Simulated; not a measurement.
# Sm2In4Ca2, PBE: a self-consistent calculation at fixed positions

Program: an electronic-structure code (development build), plane waves with its own PAW datasets. The cell is a known structure type with other elements put in, at an estimated volume. It was generated, and needn't be a real material.

## Input

Lengths are in Å, energies in eV and positions fractional. Keys for the starting density, mixing and convergence are left out.

```yaml
crystal:
  lattice:
    - [4.58550125, 0.0, 0.0]
    - [2.29275113, -5.28206676, 0.0]
    - [0.0, 0.0, -8.25097205]
  atoms:
    - { symbol: Sm, position: [0.06674, 0.86652, 0.75] }
    - { symbol: Sm, position: [0.93326, 0.13348, 0.25] }
    - { symbol: In, position: [0.35494, 0.29012, 0.94915] }
    - { symbol: In, position: [0.64506, 0.70988, 0.44915] }
    - { symbol: In, position: [0.64506, 0.70988, 0.05085] }
    - { symbol: In, position: [0.35494, 0.29012, 0.55085] }
    - { symbol: Ca, position: [0.7854, 0.4292, 0.75] }
    - { symbol: Ca, position: [0.2146, 0.5708, 0.25] }
kpoints:
  mp_grid: { grid: [4, 4, 2], shift: [0.0, 0.0, 0.5] }
magnetization:
  spin_polarized: true
scf:
  occupations: { method: fermi_dirac }
hamiltonian:
  pseudopotentials: { kind: paw }
  xc: pbe
basis:
  ecutwfc: 420
```

## Result

- Free energy: -42514.1940 eV per cell, -5314.2742 eV per atom (its zero depends on the PAW datasets)
- Energy extrapolated to zero smearing: -42513.8965 eV per cell
- Valence electrons: 104
- k-points at the start of the run: 16 (the crystal's symmetry wasn't imposed)
- Spin: collinear
- Total spin moment of the cell: about 13.3 μB

Electrons near each atom are the smooth valence density's integral over a sphere (radii in Å: Sm 1.40, In 1.40, Ca 1.40). The spheres may overlap, only waves up to 11 Å⁻¹ are summed, and the values aren't ionic charges. The spin moments are the program's own, from other spheres that don't overlap.

| Atom | Electrons | Spin moment, μB |
|---|---|---|
| Sm 1 | 13.81 | 5.79 |
| Sm 2 | 13.81 | 5.79 |
| In 3 | 11.58 | 0.01 |
| In 4 | 11.58 | 0.01 |
| In 5 | 11.58 | 0.01 |
| In 6 | 11.58 | 0.01 |
| Ca 7 | 8.82 | 0.13 |
| Ca 8 | 8.82 | 0.13 |

Long-wave Fourier components of the smooth valence density, as its integral over the cell times exp(-iG·r), in electrons:

| h k l | d, Å | Re | Im |
|---|---|---|---|
| 0 1 0 | 5.282 | -8.09 | 0.00 |
| 0 1 1 | 4.449 | 0.99 | 0.00 |
| 0 1 -1 | 4.449 | -0.99 | 0.00 |
| 1 1 0 | 4.206 | 0.23 | 0.00 |
| 1 0 0 | 4.206 | 0.23 | 0.00 |
| 0 0 2 | 4.125 | -5.82 | 0.00 |
| 1 1 1 | 3.748 | -4.51 | 0.00 |
| 1 1 -1 | 3.748 | 4.51 | 0.00 |
| 1 0 1 | 3.748 | 4.51 | 0.00 |
| 1 0 -1 | 3.748 | -4.51 | 0.00 |
| 0 1 2 | 3.251 | -8.23 | 0.00 |
| 0 1 -2 | 3.251 | -8.23 | 0.00 |
| 1 1 2 | 2.945 | -32.6 | 0.00 |
| 1 1 -2 | 2.945 | -32.6 | 0.00 |

This state isn't known to be the ground state. An open f shell has many self-consistent states, and a run often ends in a higher one.
